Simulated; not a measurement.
# F2S2La2, Hartree-Fock: a self-consistent calculation at fixed positions

Program: an electronic-structure code (development build), plane waves with its own PAW datasets. The cell is a known structure type with other elements put in, at an estimated volume. It was generated, and needn't be a real material.

## Input

Lengths are in Å, energies in eV and positions fractional. Keys for the starting density, mixing and convergence are left out.

```yaml
crystal:
  lattice:
    - [3.945145, 0.0, 0.0]
    - [0.0, 3.945145, 0.0]
    - [0.0, 0.0, 6.896612]
  atoms:
    - { symbol: F, position: [0.75, 0.25, 0.0] }
    - { symbol: F, position: [0.25, 0.75, 0.0] }
    - { symbol: S, position: [0.25, 0.25, 0.6496] }
    - { symbol: S, position: [0.75, 0.75, 0.3504] }
    - { symbol: La, position: [0.25, 0.25, 0.23031] }
    - { symbol: La, position: [0.75, 0.75, 0.76969] }
kpoints:
  mp_grid: { grid: [3, 3, 2], shift: [0, 0, 0] }
magnetization:
  spin_polarized: false
scf:
  occupations: { method: fermi_dirac, width: 0.0158 }
hamiltonian:
  pseudopotentials: { kind: paw }
  xc: hf
basis:
  ecutwfc: 420
```

## Result

The hybrid ran on the mesh above. Its free energy and density were then corrected to a 5×5×3 mesh, by adding the change that a PBE run showed between the two meshes.

- Free energy: -15749.4158 eV per cell, -2624.9026 eV per atom (its zero depends on the PAW datasets)
- Valence electrons: 48
- k-points at the start of the run: 6
- Spin: not polarised

Electrons near each atom are the smooth valence density's integral over a sphere (radii in Å: F 0.96, S 1.32, La 1.40). The spheres may overlap, only waves up to 11 Å⁻¹ are summed, and the values aren't ionic charges.

| Atom | Electrons |
|---|---|
| F 1 | 6.89 |
| F 2 | 6.89 |
| S 3 | 5.62 |
| S 4 | 5.62 |
| La 5 | 7.98 |
| La 6 | 7.98 |

Long-wave Fourier components of the smooth valence density, as its integral over the cell times exp(-iG·r), in electrons:

| h k l | d, Å | Re | Im |
|---|---|---|---|
| 0 0 1 | 6.897 | 9.31 | 0.00 |
| 0 0 2 | 3.448 | 0.34 | 0.00 |
| 0 1 1 | 3.424 | -4.01 | 0.00 |
| 0 1 -1 | 3.424 | 4.01 | 0.00 |
| 1 0 1 | 3.424 | -4.01 | 0.00 |
| 1 0 -1 | 3.424 | 4.01 | 0.00 |
| 1 1 0 | 2.790 | -1.02 | 0.00 |
| 1 -1 0 | 2.790 | 1.02 | 0.00 |
| 0 1 2 | 2.596 | -5.35 | 0.00 |
| 0 1 -2 | 2.596 | 5.35 | 0.00 |
| 1 0 2 | 2.596 | -5.35 | 0.00 |
| 1 0 -2 | 2.596 | 5.35 | 0.00 |
| 1 1 1 | 2.586 | 11.9 | 0.00 |
| 1 1 -1 | 2.586 | 11.9 | 0.00 |

This state isn't known to be the ground state.
